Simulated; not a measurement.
# Ir2B2Cr, PBE: a self-consistent calculation at fixed positions

Program: an electronic-structure code (development build), plane waves with its own PAW datasets. The cell is a known structure type with other elements put in, at an estimated volume. It was generated, and needn't be a real material.

## Input

Lengths are in Å, energies in eV and positions fractional. Keys for the starting density, mixing and convergence are left out.

```yaml
crystal:
  lattice:
    - [0.0, 2.96319712, 0.0]
    - [2.96319712, 0.0, 0.0]
    - [1.48159805, 1.48159805, -6.31060653]
  atoms:
    - { symbol: Ir, position: [0.37347, 0.37347, 0.25306], spin: 1, spin_axis: [0.22282, 0.22282, -0.94905] }
    - { symbol: Ir, position: [0.62653, 0.62653, 0.74694], spin: -1, spin_axis: [0.22282, 0.22282, -0.94905] }
    - { symbol: B, position: [0.75, 0.25, 0.5] }
    - { symbol: B, position: [0.25, 0.75, 0.5] }
    - { symbol: Cr, position: [0.0, 0.0, 0.0], spin: 3, spin_axis: [0.22282, 0.22282, -0.94905] }
kpoints:
  mp_grid: { grid: [6, 6, 3], shift: [0.0, 0.0, 0.0] }
magnetization:
  noncollinear: true
  spin_orbit: false
scf:
  occupations: { method: fermi_dirac }
hamiltonian:
  pseudopotentials: { kind: paw }
  xc: pbe
basis:
  ecutwfc: 420
```

## Result

- Free energy: -27560.1605 eV per cell, -5512.0321 eV per atom (its zero depends on the PAW datasets)
- Energy extrapolated to zero smearing: -27560.1068 eV per cell
- Valence electrons: 54
- k-points at the start of the run: 34
- Spin: spinor wavefunctions
- Total spin moment of the cell: about (0.8, 0.8, -3.4) μB

Electrons near each atom are the smooth valence density's integral over a sphere (radii in Å: Ir 1.40, B 1.15, Cr 1.40). The spheres may overlap, only waves up to 11 Å⁻¹ are summed, and the values aren't ionic charges. The spin moments are the program's own, under a smooth weight round each atom that overlaps its neighbours', so an atom can show some of a neighbour's spin and they needn't add up to the total.

| Atom | Electrons | Spin moment (x, y, z), μB |
|---|---|---|
| Ir 1 | 16.42 | 0.06, 0.06, -0.24 |
| Ir 2 | 16.42 | 0.06, 0.06, -0.24 |
| B 3 | 3.28 | 0.02, 0.02, -0.10 |
| B 4 | 3.28 | 0.02, 0.02, -0.10 |
| Cr 5 | 13.67 | 0.58, 0.58, -2.46 |

Long-wave Fourier components of the smooth valence density, as its integral over the cell times exp(-iG·r), in electrons:

| h k l | d, Å | Re | Im |
|---|---|---|---|
| 0 0 1 | 6.311 | 7.04 | 0.00 |
| 0 0 2 | 3.155 | -8.24 | 0.00 |
| 0 1 0 | 2.885 | -4.16 | 0.00 |
| 0 1 1 | 2.885 | -4.16 | 0.00 |
| 1 0 0 | 2.885 | -4.16 | 0.00 |
| 1 0 1 | 2.885 | -4.16 | 0.00 |
| 0 1 2 | 2.423 | 19.2 | 0.00 |
| 0 1 -1 | 2.423 | 19.2 | 0.00 |
| 1 0 2 | 2.423 | 19.2 | 0.00 |
| 1 0 -1 | 2.423 | 19.2 | 0.00 |
| 0 0 3 | 2.103 | 6.81 | 0.00 |
| 1 1 1 | 2.095 | 18.0 | 0.00 |
| 1 -1 0 | 2.095 | 18.0 | 0.00 |
| 1 1 0 | 1.989 | 7.27 | 0.00 |

This state isn't known to be the ground state.
